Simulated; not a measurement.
# Ca2Mo2O8, PBE: a self-consistent calculation at fixed positions

Program: an electronic-structure code (development build), plane waves with its own PAW datasets. The cell is strained, with displaced atoms. It was generated, and needn't be a real material.

## Input

Lengths are in Å, energies in eV and positions fractional. Keys for the starting density, mixing and convergence are left out.

```yaml
crystal:
  lattice:
    - [-2.59079883, 5.62477239, 2.45765578]
    - [2.5724351, -5.62205321, 2.5200715]
    - [2.48150954, 5.57096027, -2.45374865]
  atoms:
    - { symbol: Ca, position: [0.61255982, 0.24941622, 0.85897248] }
    - { symbol: Ca, position: [0.38970085, 0.74652885, 0.13621726] }
    - { symbol: Mo, position: [0.12627434, 0.25577118, 0.37356813], spin: 2.0 }
    - { symbol: Mo, position: [0.87836749, 0.75049227, 0.62813127], spin: 2.0 }
    - { symbol: O, position: [0.17186502, 0.11729014, 0.87078398] }
    - { symbol: O, position: [0.75705586, 0.38238927, 0.55621559] }
    - { symbol: O, position: [0.82943491, 0.8921043, 0.13835759] }
    - { symbol: O, position: [0.25377334, 0.61927406, 0.4440657] }
    - { symbol: O, position: [0.03714316, 0.31569453, 0.71677922] }
    - { symbol: O, position: [0.39967378, 0.17972223, 0.21692482] }
    - { symbol: O, position: [0.95800274, 0.68208467, 0.28677179] }
    - { symbol: O, position: [0.60584003, 0.82469767, 0.78220983] }
kpoints:
  mp_grid: { grid: [4, 5, 4], shift: [0.0, 0.5, 0.0] }
magnetization:
  spin_polarized: true
scf:
  occupations: { method: fermi_dirac }
hamiltonian:
  pseudopotentials: { kind: paw }
  xc: pbe
total_charge: -1
basis:
  ecutwfc: 420
```

## Result

- Free energy: -18079.2233 eV per cell, -1506.6019 eV per atom (its zero depends on the PAW datasets)
- Energy extrapolated to zero smearing: -18079.1293 eV per cell
- Valence electrons: 97
- k-points at the start of the run: 42
- Spin: collinear
- Total spin moment of the cell: about 0.8 μB

Electrons near each atom are the smooth valence density's integral over a sphere (radii in Å: Ca 1.40, Mo 1.40, O 0.95). The spheres may overlap, only waves up to 11 Å⁻¹ are summed, and the values aren't ionic charges. The spin moments are the program's own, from other spheres that don't overlap.

| Atom | Electrons | Spin moment, μB |
|---|---|---|
| Ca 1 | 8.70 | 0.01 |
| Ca 2 | 8.68 | 0.01 |
| Mo 3 | 15.24 | 0.11 |
| Mo 4 | 15.12 | 0.13 |
| O 5 | 6.05 | 0.01 |
| O 6 | 5.99 | 0.01 |
| O 7 | 6.06 | 0.01 |
| O 8 | 6.05 | 0.01 |
| O 9 | 5.74 | 0.01 |
| O 10 | 5.72 | 0.01 |
| O 11 | 5.75 | 0.01 |
| O 12 | 5.73 | 0.01 |

Long-wave Fourier components of the smooth valence density, as its integral over the cell times exp(-iG·r), in electrons:

| h k l | d, Å | Re | Im |
|---|---|---|---|
| 1 -1 1 | 5.597 | 2.70 | -0.31 |
| 1 -1 0 | 4.641 | 7.68 | 0.70 |
| 0 0 1 | 4.572 | -7.87 | 0.07 |
| 1 0 0 | 4.550 | 10.4 | 0.16 |
| 0 1 -1 | 4.546 | 10.6 | -0.52 |
| 0 1 0 | 3.563 | 0.15 | -0.29 |
| 1 0 -1 | 3.530 | -0.12 | -0.42 |
| 2 -2 1 | 3.031 | 7.72 | 0.70 |
| 1 -2 1 | 3.024 | 27.3 | 0.34 |
| 2 -1 0 | 3.006 | 27.9 | -0.68 |
| 1 0 1 | 2.988 | -27.3 | 0.13 |
| 2 -1 1 | 2.987 | -5.53 | 0.10 |
| 1 -2 2 | 2.984 | -5.35 | -0.56 |
| 1 -1 2 | 2.974 | -8.00 | 0.27 |

This state isn't known to be the ground state.
